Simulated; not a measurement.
# RhV2, a composed functional: a self-consistent calculation at fixed positions

Program: an electronic-structure code (development build), plane waves with its own PAW datasets. The system is an isolated atom, molecule or cluster in a periodic box.

## Input

Lengths are in Å, energies in eV and positions fractional. Keys for the starting density, mixing and convergence are left out.

```yaml
crystal:
  lattice:
    - [11.299767, 0.0, 0.0]
    - [0.0, 10.861429, 0.0]
    - [0.0, 0.0, 9.618587]
  atoms:
    - { symbol: Rh, position: [0.577140167, 0.590025678, 0.462948148], spin: 1 }
    - { symbol: V, position: [0.394070712, 0.549334207, 0.493128007], spin: 2 }
    - { symbol: V, position: [0.605929288, 0.409974322, 0.537051852], spin: 2 }
kpoints:
  mp_grid: { grid: [1, 1, 1], shift: [0.0, 0.0, 0.0] }
magnetization:
  spin_polarized: true
scf:
  occupations: { method: fermi_dirac }
hamiltonian:
  pseudopotentials: { kind: paw }
  xc: { exchange: r2scan, correlation: pbesol }
basis:
  ecutwfc: 500
```

## Result

- Free energy: -12254.7605 eV per cell, -4084.9202 eV per atom (its zero depends on the PAW datasets)
- Energy extrapolated to zero smearing: -12254.7370 eV per cell
- Valence electrons: 43
- k-points at the start of the run: 1
- Spin: collinear
- Total spin moment of the cell: about 7.0 μB

Electrons near each atom are the smooth valence density's integral over a sphere (radii in Å: Rh 1.40, V 1.40). The spheres may overlap, only waves up to 11 Å⁻¹ are summed, and the values aren't ionic charges. The spin moments are the program's own, from other spheres that don't overlap.

| Atom | Electrons | Spin moment, μB |
|---|---|---|
| Rh 1 | 16.55 | -0.34 |
| V 2 | 12.15 | 2.35 |
| V 3 | 12.18 | 2.21 |

Long-wave Fourier components of the smooth valence density, as its integral over the cell times exp(-iG·r), in electrons:

| h k l | d, Å | Re | Im |
|---|---|---|---|
| 1 0 0 | 11.300 | -34.2 | 7.64 |
| 0 1 0 | 10.861 | -36.2 | 6.05 |
| 0 0 1 | 9.619 | -39.9 | -1.49 |
| 1 1 0 | 7.831 | 31.1 | -11.0 |
| 1 -1 0 | 7.831 | 26.6 | -0.15 |
| 1 0 1 | 7.324 | 31.5 | -5.39 |
| 1 0 -1 | 7.324 | 32.2 | -8.34 |
| 0 1 1 | 7.201 | 37.2 | -4.40 |
| 0 1 -1 | 7.201 | 30.3 | -6.96 |
| 1 1 1 | 6.073 | -31.6 | 10.3 |
| 1 1 -1 | 6.073 | -26.6 | 9.75 |
| 1 -1 1 | 6.073 | -21.7 | -2.87 |
| 1 -1 -1 | 6.073 | -27.9 | 2.65 |
| 2 0 0 | 5.650 | 14.0 | -12.1 |

This state isn't known to be the ground state.
